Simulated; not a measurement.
# In2Tb4Au4, PBE: a self-consistent calculation at fixed positions

Program: an electronic-structure code (development build), plane waves with its own PAW datasets. The cell is a known structure type with other elements put in, then strained and with its atoms displaced. It was generated, and needn't be a real material.

## Input

Lengths are in Å, energies in eV and positions fractional. Keys for the starting density, mixing and convergence are left out.

```yaml
crystal:
  lattice:
    - [7.76996, -0.14389, 0.100938]
    - [-0.14389, 7.667486, 0.025848]
    - [0.048132, 0.012326, 3.674793]
  atoms:
    - { symbol: In, position: [0.00833, 0.001092, 0.019557] }
    - { symbol: In, position: [0.494596, 0.49949, 0.028965] }
    - { symbol: Tb, position: [0.161764, 0.662955, 0.452408] }
    - { symbol: Tb, position: [0.321904, 0.158443, 0.502036] }
    - { symbol: Tb, position: [0.838244, 0.316426, 0.492887] }
    - { symbol: Tb, position: [0.670968, 0.831943, 0.479702] }
    - { symbol: Au, position: [0.368814, 0.867203, 0.004148] }
    - { symbol: Au, position: [0.127695, 0.370422, 0.994645] }
    - { symbol: Au, position: [0.631821, 0.131956, 0.006083] }
    - { symbol: Au, position: [0.857697, 0.631559, 0.996372] }
kpoints:
  mp_grid: { grid: [3, 3, 5], shift: [0.0, 0.5, 0.5] }
magnetization:
  spin_polarized: false
scf:
  occupations: { method: fermi_dirac }
  lower_state_search: "off"
hamiltonian:
  pseudopotentials: { kind: paw }
  xc: pbe
basis:
  ecutwfc: 420
```

## Result

- Free energy: -103554.8818 eV per cell, -10355.4882 eV per atom (its zero depends on the PAW datasets)
- Energy extrapolated to zero smearing: -103553.2677 eV per cell
- Valence electrons: 178
- k-points at the start of the run: 23
- Spin: not polarised

Electrons near each atom are the smooth valence density's integral over a sphere (radii in Å: In 1.40, Tb 1.40, Au 1.40). The spheres may overlap, only waves up to 11 Å⁻¹ are summed, and the values aren't ionic charges.

| Atom | Electrons |
|---|---|
| In 1 | 11.53 |
| In 2 | 11.48 |
| Tb 3 | 17.02 |
| Tb 4 | 16.98 |
| Tb 5 | 17.02 |
| Tb 6 | 16.99 |
| Au 7 | 18.04 |
| Au 8 | 18.05 |
| Au 9 | 18.04 |
| Au 10 | 18.02 |

Long-wave Fourier components of the smooth valence density, as the integral over the cell of the density times exp(-iG·r), in electrons:

| h k l | d, Å | Re | Im |
|---|---|---|---|
| 1 0 0 | 7.764 | 1.83 | -0.26 |
| 0 1 0 | 7.663 | 1.63 | -0.40 |
| 1 -1 0 | 5.559 | -22.9 | 2.10 |
| 1 1 0 | 5.355 | -23.5 | -2.14 |
| 2 0 0 | 3.882 | -15.9 | -1.37 |
| 0 2 0 | 3.832 | -14.5 | -2.84 |
| 0 0 1 | 3.674 | 19.3 | -8.91 |
| 2 -1 0 | 3.516 | -1.72 | 1.20 |
| 1 -2 0 | 3.488 | -2.47 | -4.00 |
| 2 1 0 | 3.412 | -1.71 | -0.53 |
| 1 2 0 | 3.386 | -1.13 | -4.74 |
| 1 0 1 | 3.355 | -2.91 | -0.03 |
| 0 1 1 | 3.322 | 2.38 | 1.89 |
| 0 1 -1 | 3.303 | -5.91 | 0.11 |

This state isn't known to be the ground state. Spin polarisation was switched off, and a magnetic state may lie much lower.
